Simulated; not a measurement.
# F6NaVCd2, r2SCAN: a self-consistent calculation at fixed positions

Program: an electronic-structure code (development build), plane waves with its own PAW datasets. The cell is a known structure type with other elements put in, then strained and with its atoms displaced. It was generated, and needn't be a real material.

## Input

Lengths are in Å, energies in eV and positions fractional. Keys for the starting density, mixing and convergence are left out.

```yaml
crystal:
  lattice:
    - [0.049872, 4.000021, 3.928125]
    - [3.839416, 0.069497, 3.908499]
    - [3.867926, 4.008906, 0.040987]
  atoms:
    - { symbol: F, position: [0.772392, 0.228563, 0.232724] }
    - { symbol: F, position: [0.24397, 0.752873, 0.203792] }
    - { symbol: F, position: [0.225931, 0.772398, 0.772294] }
    - { symbol: F, position: [0.790547, 0.209924, 0.767116] }
    - { symbol: F, position: [0.234851, 0.231285, 0.791809] }
    - { symbol: F, position: [0.772628, 0.75446, 0.228402] }
    - { symbol: Na, position: [0.497597, 0.492626, 0.510153] }
    - { symbol: V, position: [0.008415, 0.985289, 0.999936] }
    - { symbol: Cd, position: [0.23421, 0.277961, 0.254834] }
    - { symbol: Cd, position: [0.758547, 0.739623, 0.742243] }
kpoints:
  mp_grid: { grid: [4, 4, 4], shift: [0.0, 0.5, 0.0] }
magnetization:
  spin_polarized: false
scf:
  occupations: { method: fermi_dirac, width: 0.012 }
  lower_state_search: "off"
hamiltonian:
  pseudopotentials: { kind: paw }
  xc: r2scan
basis:
  ecutwfc: 500
```

## Result

- Free energy: -25804.3001 eV per cell, -2580.4300 eV per atom (its zero depends on the PAW datasets)
- Energy extrapolated to zero smearing: -25804.2998 eV per cell
- Valence electrons: 104
- k-points at the start of the run: 32
- Spin: not polarised

Electrons near each atom are the smooth valence density's integral over a sphere (radii in Å: F 0.96, Na 1.40, V 1.40, Cd 1.40). The spheres may overlap, only waves up to 11 Å⁻¹ are summed, and the values aren't ionic charges.

| Atom | Electrons |
|---|---|
| F 1 | 6.79 |
| F 2 | 6.82 |
| F 3 | 6.85 |
| F 4 | 6.80 |
| F 5 | 6.78 |
| F 6 | 6.79 |
| Na 7 | 8.91 |
| V 8 | 15.11 |
| Cd 9 | 18.61 |
| Cd 10 | 18.61 |

Long-wave Fourier components of the smooth valence density, as its integral over the cell times exp(-iG·r), in electrons:

| h k l | d, Å | Re | Im |
|---|---|---|---|
| 1 1 1 | 4.562 | 9.28 | 0.56 |
| 0 0 1 | 4.499 | 7.76 | 0.52 |
| 1 0 0 | 4.484 | 10.2 | -0.77 |
| 0 1 0 | 4.456 | 2.89 | 0.97 |
| 1 0 1 | 3.969 | -1.47 | -2.83 |
| 1 1 0 | 3.897 | -1.88 | 1.70 |
| 0 1 1 | 3.828 | -1.60 | 4.60 |
| 2 1 1 | 2.802 | 30.2 | 0.65 |
| 1 1 2 | 2.783 | 30.2 | -3.08 |
| 0 1 -1 | 2.760 | 30.0 | -1.40 |
| 1 2 1 | 2.738 | 28.4 | 1.75 |
| 1 -1 0 | 2.728 | 29.3 | 2.02 |
| 1 0 -1 | 2.724 | 29.4 | -2.24 |
| 2 1 2 | 2.406 | -5.09 | -0.14 |

This state isn't known to be the ground state.
